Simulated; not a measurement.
# Sr2MnO3, r2SCAN0: a self-consistent calculation at fixed positions

Program: an electronic-structure code (development build), plane waves with its own PAW datasets. The cell is a known structure type with other elements put in, at an estimated volume. It was generated, and needn't be a real material.

## Input

Lengths are in Å, energies in eV and positions fractional. Keys for the starting density, mixing and convergence are left out.

```yaml
crystal:
  lattice:
    - [0.0, 3.577537, 0.0]
    - [4.007568, 0.0, 0.0]
    - [2.003784, 1.788768, -6.480753]
  atoms:
    - { symbol: Sr, position: [0.355, 0.355, 0.29] }
    - { symbol: Sr, position: [0.645, 0.645, 0.71] }
    - { symbol: Mn, position: [0.0, 0.0, 0.0], spin: 4.5 }
    - { symbol: O, position: [0.0, 0.5, 0.0] }
    - { symbol: O, position: [0.16, 0.16, 0.68] }
    - { symbol: O, position: [0.84, 0.84, 0.32] }
kpoints:
  mp_grid: { grid: [3, 3, 2], shift: [0, 0, 0] }
magnetization:
  spin_polarized: true
scf:
  occupations: { method: fermi_dirac, width: 0.0818 }
hamiltonian:
  pseudopotentials: { kind: paw }
  xc: r2scan0
basis:
  ecutwfc: 500
```

## Result

The hybrid ran on the mesh above. Its free energy and density were then corrected to a 5×5×3 mesh, by adding the change that an r2SCAN run showed between the two meshes.

- Free energy: -12724.4350 eV per cell, -2120.7392 eV per atom (its zero depends on the PAW datasets)
- Valence electrons: 53
- k-points at the start of the run: 10
- Spin: collinear
- Total spin moment of the cell: about 3.8 μB

Electrons near each atom are the smooth valence density's integral over a sphere (radii in Å: Sr 1.40, Mn 1.40, O 0.95). The spheres may overlap, only waves up to 11 Å⁻¹ are summed, and the values aren't ionic charges. The spin moments are the program's own, from other spheres that don't overlap.

| Atom | Electrons | Spin moment, μB |
|---|---|---|
| Sr 1 | 8.07 | -0.01 |
| Sr 2 | 8.07 | -0.01 |
| Mn 3 | 14.49 | 3.52 |
| O 4 | 5.76 | -0.03 |
| O 5 | 5.67 | -0.04 |
| O 6 | 5.67 | -0.04 |

Long-wave Fourier components of the smooth valence density, as its integral over the cell times exp(-iG·r), in electrons:

| h k l | d, Å | Re | Im |
|---|---|---|---|
| 0 0 1 | 6.481 | 10.3 | 0.00 |
| 0 1 0 | 3.829 | 4.76 | 0.00 |
| 0 1 1 | 3.829 | 4.76 | 0.00 |
| 1 0 0 | 3.449 | 14.7 | 0.00 |
| 1 0 1 | 3.449 | 14.7 | 0.00 |
| 0 0 2 | 3.240 | 0.40 | 0.00 |
| 0 1 2 | 2.938 | 4.96 | 0.00 |
| 0 1 -1 | 2.938 | 4.96 | 0.00 |
| 1 0 2 | 2.756 | 13.1 | 0.00 |
| 1 0 -1 | 2.756 | 13.1 | 0.00 |
| 1 1 1 | 2.669 | 21.8 | 0.00 |
| 1 -1 0 | 2.669 | 21.7 | 0.00 |
| 1 1 0 | 2.468 | -0.05 | 0.00 |
| 1 1 2 | 2.468 | -0.05 | 0.00 |

This state isn't known to be the ground state.
